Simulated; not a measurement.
# WCaO4Lu2, a composed functional: a self-consistent calculation at fixed positions

Program: an electronic-structure code (development build), plane waves with its own PAW datasets. The cell is a known structure type with other elements put in, at an estimated volume. It was generated, and needn't be a real material.

## Input

Lengths are in Å, energies in eV and positions fractional. Keys for the starting density, mixing and convergence are left out.

```yaml
crystal:
  lattice:
    - [-2.77071937, 2.77071937, 3.56070581]
    - [2.77071937, -2.77071937, 3.56070581]
    - [2.77071937, 2.77071937, -3.56070581]
  atoms:
    - { symbol: W, position: [0.0, 0.0, 0.0] }
    - { symbol: Ca, position: [0.5, 0.5, 0.0] }
    - { symbol: O, position: [0.331, 0.331, 0.378] }
    - { symbol: O, position: [0.669, 0.047, 0.0] }
    - { symbol: O, position: [0.953, 0.953, 0.622] }
    - { symbol: O, position: [0.047, 0.669, 0.0] }
    - { symbol: Lu, position: [0.75, 0.25, 0.5] }
    - { symbol: Lu, position: [0.25, 0.75, 0.5] }
kpoints:
  mp_grid: { grid: [4, 4, 5], shift: [0.0, 0.0, 0.5] }
magnetization:
  spin_polarized: false
scf:
  occupations: { method: fermi_dirac, width: 0.0813 }
  lower_state_search: "off"
hamiltonian:
  pseudopotentials: { kind: paw }
  xc: { exchange: r2scan, correlation: pbesol }
basis:
  ecutwfc: 500
```

## Result

- Free energy: -44026.8893 eV per cell, -5503.3612 eV per atom (its zero depends on the PAW datasets)
- Energy extrapolated to zero smearing: -44026.8085 eV per cell
- Valence electrons: 98
- k-points at the start of the run: 27
- Spin: not polarised

Electrons near each atom are the smooth valence density's integral over a sphere (radii in Å: W 1.40, Ca 1.40, O 0.95, Lu 1.40). The spheres may overlap, only waves up to 11 Å⁻¹ are summed, and the values aren't ionic charges.

| Atom | Electrons |
|---|---|
| W 1 | 14.27 |
| Ca 2 | 8.57 |
| O 3 | 5.94 |
| O 4 | 5.94 |
| O 5 | 5.94 |
| O 6 | 5.94 |
| Lu 7 | 23.37 |
| Lu 8 | 23.37 |

Long-wave Fourier components of the smooth valence density, as its integral over the cell times exp(-iG·r), in electrons:

| h k l | d, Å | Re | Im |
|---|---|---|---|
| 1 0 0 | 4.373 | 7.66 | 0.00 |
| 0 1 0 | 4.373 | 7.66 | 0.00 |
| 0 1 -1 | 4.373 | 7.66 | 0.00 |
| 1 0 -1 | 4.373 | 7.66 | 0.00 |
| 0 0 1 | 3.918 | -20.7 | 0.00 |
| 1 -1 0 | 3.918 | -20.6 | 0.00 |
| 1 1 -1 | 3.561 | -26.6 | 0.01 |
| 1 -1 1 | 2.771 | 32.6 | 0.00 |
| 1 -1 -1 | 2.771 | 32.6 | 0.00 |
| 1 1 0 | 2.635 | 42.5 | 13.8 |
| 0 2 -1 | 2.635 | 42.5 | -13.8 |
| 1 1 -2 | 2.635 | 42.5 | 13.8 |
| 2 0 -1 | 2.635 | 42.5 | -13.8 |
| 0 1 -2 | 2.341 | -1.60 | 7.43 |

This state isn't known to be the ground state.
